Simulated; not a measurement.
# Ca3Se3Pb3, a composed functional: a self-consistent calculation at fixed positions

Program: an electronic-structure code (development build), plane waves with its own PAW datasets. The cell is a known structure type with other elements put in, at an estimated volume. It was generated, and needn't be a real material.

## Input

Lengths are in Å, energies in eV and positions fractional. Keys for the starting density, mixing and convergence are left out.

```yaml
crystal:
  lattice:
    - [2.589878, 4.485797, 0.0]
    - [-2.589878, 4.485797, 0.0]
    - [0.0, 0.0, 11.539735]
  atoms:
    - { symbol: Ca, position: [0.0, 0.0, 0.3342] }
    - { symbol: Ca, position: [0.0, 0.0, 0.6658] }
    - { symbol: Ca, position: [0.0, 0.0, 0.0] }
    - { symbol: Se, position: [0.6667, 0.6666, 0.208] }
    - { symbol: Se, position: [0.6666, 0.6667, 0.792] }
    - { symbol: Se, position: [0.3333, 0.3334, 0.5] }
    - { symbol: Pb, position: [0.3333, 0.3334, 0.1533] }
    - { symbol: Pb, position: [0.3334, 0.3333, 0.8467] }
    - { symbol: Pb, position: [0.6667, 0.6666, 0.5] }
kpoints:
  mp_grid: { grid: [4, 4, 2], shift: [0.0, 0.0, 0.0] }
magnetization:
  spin_polarized: false
scf:
  occupations: { method: cold, width: 0.0607 }
  lower_state_search: "off"
hamiltonian:
  pseudopotentials: { kind: paw }
  xc: { exchange: r2scan, correlation: pbesol }
total_charge: -2
basis:
  ecutwfc: 500
```

## Result

- Free energy: -57720.8176 eV per cell, -6413.4242 eV per atom (its zero depends on the PAW datasets)
- Energy extrapolated to zero smearing: -57720.8141 eV per cell
- Valence electrons: 122
- k-points at the start of the run: 20
- Spin: not polarised

Electrons near each atom are the smooth valence density's integral over a sphere (radii in Å: Ca 1.40, Se 1.40, Pb 1.40). The spheres may overlap, only waves up to 11 Å⁻¹ are summed, and the values aren't ionic charges.

| Atom | Electrons |
|---|---|
| Ca 1 | 8.38 |
| Ca 2 | 8.38 |
| Ca 3 | 8.40 |
| Se 4 | 15.04 |
| Se 5 | 15.04 |
| Se 6 | 15.04 |
| Pb 7 | 12.12 |
| Pb 8 | 12.12 |
| Pb 9 | 12.07 |

Long-wave Fourier components of the smooth valence density, as its integral over the cell times exp(-iG·r), in electrons:

| h k l | d, Å | Re | Im |
|---|---|---|---|
| 0 0 1 | 11.540 | -5.61 | 0.00 |
| 0 0 2 | 5.770 | -6.77 | 0.00 |
| 0 1 0 | 4.486 | -13.8 | 2.53 |
| 1 0 0 | 4.486 | -13.8 | 2.53 |
| 1 1 0 | 4.486 | -13.8 | -2.53 |
| 0 1 1 | 4.181 | 2.30 | -1.23 |
| 0 1 -1 | 4.181 | 2.30 | -1.25 |
| 1 0 1 | 4.181 | 2.29 | -1.25 |
| 1 0 -1 | 4.181 | 2.29 | -1.23 |
| 1 1 1 | 4.181 | 2.29 | 1.24 |
| 1 1 -1 | 4.181 | 2.29 | 1.24 |
| 0 0 3 | 3.847 | -38.1 | 0.00 |
| 0 1 2 | 3.541 | 3.18 | -15.6 |
| 0 1 -2 | 3.541 | 3.18 | -15.7 |

This state isn't known to be the ground state.
